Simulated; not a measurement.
# InS2Rb, r2SCAN: a self-consistent calculation at fixed positions

Program: an electronic-structure code (development build), plane waves with its own PAW datasets. The cell is a known structure type with other elements put in, at an estimated volume, with no exact symmetry. It was generated, and needn't be a real material.

## Input

Lengths are in Å, energies in eV and positions fractional. Keys for the starting density, mixing and convergence are left out.

```yaml
crystal:
  lattice:
    - [1.95308034, 3.42909208, 0.02668652]
    - [-1.91661406, 3.40803813, 0.0169913]
    - [-1.91040787, 1.17674593, 7.43805393]
  atoms:
    - { symbol: In, position: [0.59158, 0.909523, 0.483631] }
    - { symbol: S, position: [0.173182, 0.613795, 0.683263] }
    - { symbol: S, position: [0.73929, 0.564515, 0.284925] }
    - { symbol: Rb, position: [0.96978, 0.974033, 0.035167] }
kpoints:
  mp_grid: { grid: [5, 6, 3], shift: [0.0, 0.0, 0.0] }
magnetization:
  spin_polarized: false
scf:
  occupations: { method: cold, width: 0.027 }
  lower_state_search: "off"
hamiltonian:
  pseudopotentials: { kind: paw }
  xc: r2scan
basis:
  ecutwfc: 500
```

## Result

- Free energy: -10704.1351 eV per cell, -2676.0338 eV per atom (its zero depends on the PAW datasets)
- Energy extrapolated to zero smearing: -10704.1351 eV per cell
- Valence electrons: 34
- k-points at the start of the run: 46
- Spin: not polarised

Electrons near each atom are the smooth valence density's integral over a sphere (radii in Å: In 1.40, S 1.32, Rb 1.40). The spheres may overlap, only waves up to 11 Å⁻¹ are summed, and the values aren't ionic charges.

| Atom | Electrons |
|---|---|
| In 1 | 11.59 |
| S 2 | 5.37 |
| S 3 | 5.60 |
| Rb 4 | 7.57 |

Long-wave Fourier components of the smooth valence density, as the integral over the cell of the density times exp(-iG·r), in electrons:

| h k l | d, Å | Re | Im |
|---|---|---|---|
| 0 0 1 | 7.435 | -7.41 | -3.17 |
| 0 0 2 | 3.717 | 7.54 | -1.61 |
| 1 1 0 | 3.372 | -4.06 | 1.78 |
| 1 0 0 | 3.350 | -0.88 | 5.72 |
| 0 1 1 | 3.316 | -0.62 | -5.71 |
| 1 1 1 | 3.280 | 6.92 | 2.46 |
| 1 0 -1 | 3.228 | 4.43 | -4.28 |
| 0 1 0 | 3.208 | 6.17 | 8.21 |
| 1 0 1 | 2.906 | 14.6 | -1.80 |
| 1 1 -1 | 2.898 | 15.1 | -0.50 |
| 0 1 2 | 2.876 | 13.1 | 2.37 |
| 1 1 2 | 2.730 | -0.22 | -1.90 |
| 1 0 -2 | 2.682 | -0.12 | 6.98 |
| 0 1 -1 | 2.677 | -1.27 | -3.03 |

This state isn't known to be the ground state.
